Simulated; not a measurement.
# B4Er2C4, PBE: a self-consistent calculation at fixed positions

Program: an electronic-structure code (development build), plane waves with its own PAW datasets. The cell matches entry 1526169 of the Crystallography Open Database, at 0.983 times its volume per atom.

## Input

Lengths are in Å, energies in eV and positions fractional. Keys for the starting density, mixing and convergence are left out.

```yaml
crystal:
  lattice:
    - [5.301595, 0.0, 0.0]
    - [0.0, 5.301595, 0.0]
    - [0.0, 0.0, 3.485916]
  atoms:
    - { symbol: B, position: [0.3624, 0.8624, 0.5] }
    - { symbol: B, position: [0.1376, 0.3624, 0.5] }
    - { symbol: B, position: [0.6376, 0.1376, 0.5] }
    - { symbol: B, position: [0.8624, 0.6376, 0.5] }
    - { symbol: Er, position: [0.0, 0.0, 0.0] }
    - { symbol: Er, position: [0.5, 0.5, 0.0] }
    - { symbol: C, position: [0.1619, 0.6619, 0.5] }
    - { symbol: C, position: [0.3381, 0.1619, 0.5] }
    - { symbol: C, position: [0.8381, 0.3381, 0.5] }
    - { symbol: C, position: [0.6619, 0.8381, 0.5] }
kpoints:
  mp_grid: { grid: [4, 4, 5], shift: [0.5, 0.5, 0.5] }
magnetization:
  spin_polarized: false
scf:
  occupations: { method: fermi_dirac }
  lower_state_search: "off"
hamiltonian:
  pseudopotentials: { kind: paw }
  xc: pbe
basis:
  ecutwfc: 420
```

## Result

- Free energy: -25803.6920 eV per cell, -2580.3692 eV per atom (its zero depends on the PAW datasets)
- Energy extrapolated to zero smearing: -25803.1763 eV per cell
- Valence electrons: 72
- k-points at the start of the run: 9
- Spin: not polarised

Electrons near each atom are the smooth valence density's integral over a sphere (radii in Å: B 1.15, Er 1.40, C 1.06). The spheres may overlap, only waves up to 11 Å⁻¹ are summed, and the values aren't ionic charges.

| Atom | Electrons |
|---|---|
| B 1 | 3.90 |
| B 2 | 3.90 |
| B 3 | 3.90 |
| B 4 | 3.90 |
| Er 5 | 20.17 |
| Er 6 | 20.17 |
| C 7 | 4.37 |
| C 8 | 4.37 |
| C 9 | 4.37 |
| C 10 | 4.37 |

Long-wave Fourier components of the smooth valence density, as its integral over the cell times exp(-iG·r), in electrons:

| h k l | d, Å | Re | Im |
|---|---|---|---|
| 1 1 0 | 3.749 | 26.7 | 0.00 |
| 1 -1 0 | 3.749 | 26.7 | 0.00 |
| 0 0 1 | 3.486 | 14.0 | 0.00 |
| 0 2 0 | 2.651 | 22.0 | 0.00 |
| 2 0 0 | 2.651 | 22.0 | 0.00 |
| 1 1 1 | 2.553 | 29.9 | 0.00 |
| 1 1 -1 | 2.553 | 29.9 | 0.00 |
| 1 -1 1 | 2.553 | 29.9 | 0.00 |
| 1 -1 -1 | 2.553 | 29.9 | 0.00 |
| 1 2 0 | 2.371 | -2.83 | 0.00 |
| 1 -2 0 | 2.371 | 2.83 | 0.00 |
| 2 1 0 | 2.371 | 2.83 | 0.00 |
| 2 -1 0 | 2.371 | -2.83 | 0.00 |
| 0 2 1 | 2.110 | 24.9 | 0.00 |

This state isn't known to be the ground state.
